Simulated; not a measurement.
# N2F6H6Ga2, PBE: a self-consistent calculation at fixed positions

Program: an electronic-structure code (development build), plane waves with its own PAW datasets. The cell is a slab in vacuum. It was generated, and needn't be a real material.

## Input

Lengths are in Å, energies in eV and positions fractional. Keys for the starting density, mixing and convergence are left out.

```yaml
crystal:
  lattice:
    - [5.358302, 0.0, 0.0]
    - [-0.025681, 5.548198, 0.0]
    - [0.0, 0.0, 15.445633]
  atoms:
    - { symbol: "N", position: [0.776721, 0.390309, 0.13576] }
    - { symbol: "N", position: [0.237401, 0.632463, 0.287807] }
    - { symbol: F, position: [0.723837, 0.814904, 0.251378] }
    - { symbol: F, position: [0.281178, 0.570807, 0.099765] }
    - { symbol: F, position: [0.496224, 0.995452, 0.115461] }
    - { symbol: F, position: [0.503516, 0.234928, 0.26692] }
    - { symbol: H, position: [0.718086, 0.38814, 0.071444] }
    - { symbol: H, position: [0.283959, 0.296279, 0.017306] }
    - { symbol: H, position: [0.282948, 0.627527, 0.224951] }
    - { symbol: H, position: [0.715812, 0.538828, 0.170086] }
    - { symbol: Ga, position: [0.75063, 0.111686, 0.193153] }
    - { symbol: Ga, position: [0.246557, 0.865411, 0.040467] }
    - { symbol: H, position: [0.93392, 0.429856, 0.125664] }
    - { symbol: H, position: [0.065397, 0.669226, 0.280059] }
    - { symbol: F, position: [0.000974, 0.966969, 0.120863] }
    - { symbol: F, position: [0.003859, 0.205479, 0.273187] }
kpoints:
  mp_grid: { grid: [4, 3, 1], shift: [0.0, 0.0, 0.0] }
magnetization:
  spin_polarized: false
scf:
  occupations: { method: fermi_dirac }
  lower_state_search: "off"
hamiltonian:
  pseudopotentials: { kind: paw }
  xc: pbe
basis:
  ecutwfc: 420
```

## Result

- Free energy: -13274.4715 eV per cell, -829.6545 eV per atom (its zero depends on the PAW datasets)
- Energy extrapolated to zero smearing: -13274.4197 eV per cell
- Valence electrons: 84
- k-points at the start of the run: 7
- Spin: not polarised

Electrons near each atom are the smooth valence density's integral over a sphere (radii in Å: N 1.02, F 0.96, H 0.66, Ga 1.40). The spheres may overlap, only waves up to 11 Å⁻¹ are summed, and the values aren't ionic charges.

| Atom | Electrons |
|---|---|
| N 1 | 5.75 |
| N 2 | 4.89 |
| F 3 | 6.67 |
| F 4 | 6.65 |
| F 5 | 6.75 |
| F 6 | 6.62 |
| H 7 | 0.91 |
| H 8 | 0.43 |
| H 9 | 1.00 |
| H 10 | 0.90 |
| Ga 11 | 13.58 |
| Ga 12 | 12.33 |
| H 13 | 1.27 |
| H 14 | 1.10 |
| F 15 | 6.75 |
| F 16 | 6.60 |

Long-wave Fourier components of the smooth valence density, as its integral over the cell times exp(-iG·r), in electrons:

| h k l | d, Å | Re | Im |
|---|---|---|---|
| 0 0 1 | 15.446 | 35.5 | -61.9 |
| 0 0 2 | 7.723 | -20.9 | -35.0 |
| 0 1 0 | 5.548 | 18.5 | -1.34 |
| 1 0 0 | 5.358 | -0.34 | -0.18 |
| 0 1 1 | 5.221 | 4.53 | -5.95 |
| 0 1 -1 | 5.221 | 18.2 | 18.5 |
| 0 0 3 | 5.149 | -7.76 | 0.31 |
| 1 0 1 | 5.062 | 8.49 | -7.87 |
| 1 0 -1 | 5.062 | -10.0 | -7.88 |
| 0 1 2 | 4.506 | -0.21 | 3.26 |
| 0 1 -2 | 4.506 | -3.38 | 25.9 |
| 1 0 2 | 4.402 | 2.41 | -21.3 |
| 1 0 -2 | 4.402 | -3.28 | -22.7 |
| 1 -1 0 | 3.863 | -16.0 | 7.28 |

This state isn't known to be the ground state.
